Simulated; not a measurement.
# F6Sr2CuSe, PBE: a self-consistent calculation at fixed positions

Program: an electronic-structure code (development build), plane waves with its own PAW datasets. The cell is a known structure type with other elements put in, then strained and with its atoms displaced. It was generated, and needn't be a real material.

## Input

Lengths are in Å, energies in eV and positions fractional. Keys for the starting density, mixing and convergence are left out.

```yaml
crystal:
  lattice:
    - [0.013564, 5.422432, 0.012788]
    - [5.466633, 0.013564, 0.012383]
    - [2.730446, 2.708029, -4.234138]
  atoms:
    - { symbol: F, position: [0.205358, 0.30136, 0.020382] }
    - { symbol: F, position: [0.285965, 0.77827, 0.006113] }
    - { symbol: F, position: [0.78566, 0.716785, 0.007029] }
    - { symbol: F, position: [0.68985, 0.207685, 0.002154] }
    - { symbol: F, position: [0.287161, 0.283464, 0.445621] }
    - { symbol: F, position: [0.705468, 0.724277, 0.562829] }
    - { symbol: Sr, position: [0.738292, 0.240047, 0.510393] }
    - { symbol: Sr, position: [0.258192, 0.750498, 0.510241] }
    - { symbol: Cu, position: [0.994086, 0.010714, 0.995641] }
    - { symbol: Se, position: [0.49775, 0.501386, 0.017445] }
kpoints:
  mp_grid: { grid: [4, 4, 4], shift: [0.5, 0.0, 0.0] }
magnetization:
  spin_polarized: false
scf:
  occupations: { method: fermi_dirac }
  lower_state_search: "off"
hamiltonian:
  pseudopotentials: { kind: paw }
  xc: pbe
basis:
  ecutwfc: 420
```

## Result

- Free energy: -24028.5532 eV per cell, -2402.8553 eV per atom (its zero depends on the PAW datasets)
- Energy extrapolated to zero smearing: -24028.4895 eV per cell
- Valence electrons: 97
- k-points at the start of the run: 32
- Spin: not polarised

Electrons near each atom are the smooth valence density's integral over a sphere (radii in Å: F 0.96, Sr 1.40, Cu 1.40, Se 1.40). The spheres may overlap, only waves up to 11 Å⁻¹ are summed, and the values aren't ionic charges.

| Atom | Electrons |
|---|---|
| F 1 | 6.77 |
| F 2 | 6.78 |
| F 3 | 6.79 |
| F 4 | 6.79 |
| F 5 | 6.79 |
| F 6 | 6.76 |
| Sr 7 | 8.06 |
| Sr 8 | 8.06 |
| Cu 9 | 19.03 |
| Se 10 | 16.48 |

Long-wave Fourier components of the smooth valence density, as its integral over the cell times exp(-iG·r), in electrons:

| h k l | d, Å | Re | Im |
|---|---|---|---|
| 0 1 0 | 4.606 | 1.24 | -0.65 |
| 0 1 1 | 4.587 | 0.21 | 1.57 |
| 1 0 0 | 4.580 | -0.92 | 0.19 |
| 1 0 1 | 4.561 | 1.92 | 1.93 |
| 0 0 1 | 4.247 | 29.6 | -1.15 |
| 1 1 1 | 3.859 | 26.8 | 0.94 |
| 1 -1 0 | 3.840 | 26.8 | 3.25 |
| 1 1 0 | 2.865 | 22.4 | 1.34 |
| 1 -1 -1 | 2.849 | 22.0 | 3.04 |
| 1 -1 1 | 2.848 | 22.0 | -0.03 |
| 1 1 2 | 2.847 | 21.7 | 0.64 |
| 0 2 1 | 2.733 | 24.8 | -2.47 |
| 2 0 1 | 2.711 | 24.6 | -0.36 |
| 0 1 -1 | 2.519 | 8.47 | -2.18 |

This state isn't known to be the ground state.
